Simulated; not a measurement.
# Rb2Gd2Mn2Se5Te, a composed functional: a self-consistent calculation at fixed positions

Program: an electronic-structure code (development build), plane waves with its own PAW datasets. The cell is a crystal's, with a point defect. It was generated, and needn't be a real material.

## Input

Lengths are in Å, energies in eV and positions fractional. Keys for the starting density, mixing and convergence are left out.

```yaml
crystal:
  lattice:
    - [4.217701, 0.073624, 0.004837]
    - [1.971867, -7.920636, 0.014]
    - [-0.012719, 0.01637, -11.033977]
  atoms:
    - { symbol: Rb, position: [0.757123, 0.500921, 0.74794] }
    - { symbol: Rb, position: [0.250282, 0.496244, 0.248182] }
    - { symbol: Gd, position: [0.021436, 0.978885, 0.003713] }
    - { symbol: Gd, position: [0.98513, 0.973543, 0.486607] }
    - { symbol: Mn, position: [0.517116, 0.078423, 0.761819] }
    - { symbol: Mn, position: [0.57619, 0.923596, 0.265829] }
    - { symbol: Se, position: [0.397467, 0.238978, 0.933781] }
    - { symbol: Te, position: [0.603863, 0.775777, 0.438405] }
    - { symbol: Se, position: [0.569046, 0.757749, 0.041331] }
    - { symbol: Se, position: [0.355333, 0.250761, 0.579341] }
    - { symbol: Se, position: [0.054817, 0.924644, 0.735845] }
    - { symbol: Se, position: [0.954786, 0.158982, 0.253418] }
kpoints:
  mp_grid: { grid: [5, 3, 2], shift: [0.0, 0.0, 0.0] }
magnetization:
  spin_polarized: false
scf:
  occupations: { method: fermi_dirac }
  lower_state_search: standard
hamiltonian:
  pseudopotentials: { kind: paw }
  xc: { exchange: r2scan, correlation: pbesol }
total_charge: 1
basis:
  ecutwfc: 500
```

## Result

- Free energy: -67525.8682 eV per cell, -5627.1557 eV per atom (its zero depends on the PAW datasets)
- Energy extrapolated to zero smearing: -67525.6517 eV per cell
- Valence electrons: 179
- k-points at the start of the run: 16
- Spin: not polarised

Electrons near each atom are the smooth valence density's integral over a sphere (radii in Å: Rb 1.40, Gd 1.40, Mn 1.40, Se 1.40, Te 1.40). The spheres may overlap, only waves up to 11 Å⁻¹ are summed, and the values aren't ionic charges.

| Atom | Electrons |
|---|---|
| Rb 1 | 7.44 |
| Rb 2 | 7.45 |
| Gd 3 | 15.75 |
| Gd 4 | 15.96 |
| Mn 5 | 14.43 |
| Mn 6 | 14.27 |
| Se 7 | 15.07 |
| Te 8 | 14.55 |
| Se 9 | 15.08 |
| Se 10 | 14.96 |
| Se 11 | 15.17 |
| Se 12 | 14.97 |

Long-wave Fourier components of the smooth valence density, as its integral over the cell times exp(-iG·r), in electrons:

| h k l | d, Å | Re | Im |
|---|---|---|---|
| 0 0 1 | 11.034 | -0.61 | 2.04 |
| 0 1 0 | 7.954 | 67.1 | -1.93 |
| 0 1 -1 | 6.461 | -17.7 | -3.67 |
| 0 1 1 | 6.443 | 13.7 | 1.54 |
| 0 0 2 | 5.517 | 0.98 | 5.06 |
| 0 1 -2 | 4.540 | 3.28 | 7.93 |
| 0 1 2 | 4.527 | -1.38 | 19.6 |
| 1 0 0 | 4.111 | -11.5 | 0.29 |
| 1 1 0 | 4.041 | -7.51 | 1.50 |
| 0 2 0 | 3.977 | 2.00 | 9.63 |
| 1 0 -1 | 3.854 | -19.1 | 1.38 |
| 1 0 1 | 3.850 | 6.56 | -6.63 |
| 1 1 -1 | 3.798 | 21.4 | -4.36 |
| 1 1 1 | 3.791 | -15.9 | -4.24 |

This state isn't known to be the ground state.
